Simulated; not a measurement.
# Be5Au, a composed functional: a self-consistent calculation at fixed positions

Program: an electronic-structure code (development build), plane waves with its own PAW datasets. The cell is a known structure type with other elements put in, at an estimated volume, with no exact symmetry. It was generated, and needn't be a real material.

## Input

Lengths are in Å, energies in eV and positions fractional. Keys for the starting density, mixing and convergence are left out.

```yaml
crystal:
  lattice:
    - [0.00958447, 3.1508774, 3.12231494]
    - [3.01870186, 0.01194199, 3.11995742]
    - [2.9983506, 3.12816862, 0.03229326]
  atoms:
    - { symbol: Be, position: [0.604409, 0.66716, 0.607297] }
    - { symbol: Be, position: [0.142468, 0.602846, 0.623068] }
    - { symbol: Be, position: [0.621375, 0.640618, 0.12126] }
    - { symbol: Be, position: [0.632329, 0.111761, 0.636284] }
    - { symbol: Au, position: [0.007331, 0.986453, 0.004403] }
    - { symbol: Be, position: [0.228363, 0.256418, 0.24463] }
kpoints:
  mp_grid: { grid: [5, 5, 5], shift: [0.5, 0.5, 0.0] }
magnetization:
  spin_polarized: false
scf:
  occupations: { method: cold, width: 0.2225 }
  lower_state_search: "off"
hamiltonian:
  pseudopotentials: { kind: paw }
  xc: { exchange: rpbe, correlation: none }
basis:
  ecutwfc: 420
```

## Result

- Free energy: -13480.8837 eV per cell, -2246.8140 eV per atom (its zero depends on the PAW datasets)
- Energy extrapolated to zero smearing: -13480.8801 eV per cell
- Valence electrons: 29
- k-points at the start of the run: 63
- Spin: not polarised

Electrons near each atom are the smooth valence density's integral over a sphere (radii in Å: Be 1.31, Au 1.40). The spheres may overlap, only waves up to 11 Å⁻¹ are summed, and the values aren't ionic charges.

| Atom | Electrons |
|---|---|
| Be 1 | 2.37 |
| Be 2 | 2.33 |
| Be 3 | 2.36 |
| Be 4 | 2.35 |
| Au 5 | 18.12 |
| Be 6 | 1.82 |

Long-wave Fourier components of the smooth valence density, as its integral over the cell times exp(-iG·r), in electrons:

| h k l | d, Å | Re | Im |
|---|---|---|---|
| 1 1 1 | 3.576 | 11.9 | -0.32 |
| 1 0 0 | 3.561 | 12.0 | -0.28 |
| 0 1 0 | 3.559 | 12.2 | 1.79 |
| 0 0 1 | 3.527 | 12.0 | 0.08 |
| 1 0 1 | 3.133 | 11.6 | -0.98 |
| 1 1 0 | 3.105 | 11.2 | 0.41 |
| 0 1 1 | 3.004 | 11.1 | 0.69 |
| 2 1 1 | 2.218 | 8.47 | -0.26 |
| 0 1 -1 | 2.193 | 8.23 | 0.84 |
| 1 -1 0 | 2.172 | 8.08 | -0.84 |
| 1 2 1 | 2.169 | 8.13 | 0.81 |
| 1 1 2 | 2.164 | 8.13 | -0.12 |
| 1 0 -1 | 2.148 | 8.03 | -0.10 |
| 2 0 1 | 1.886 | 6.17 | -0.83 |

This state isn't known to be the ground state.
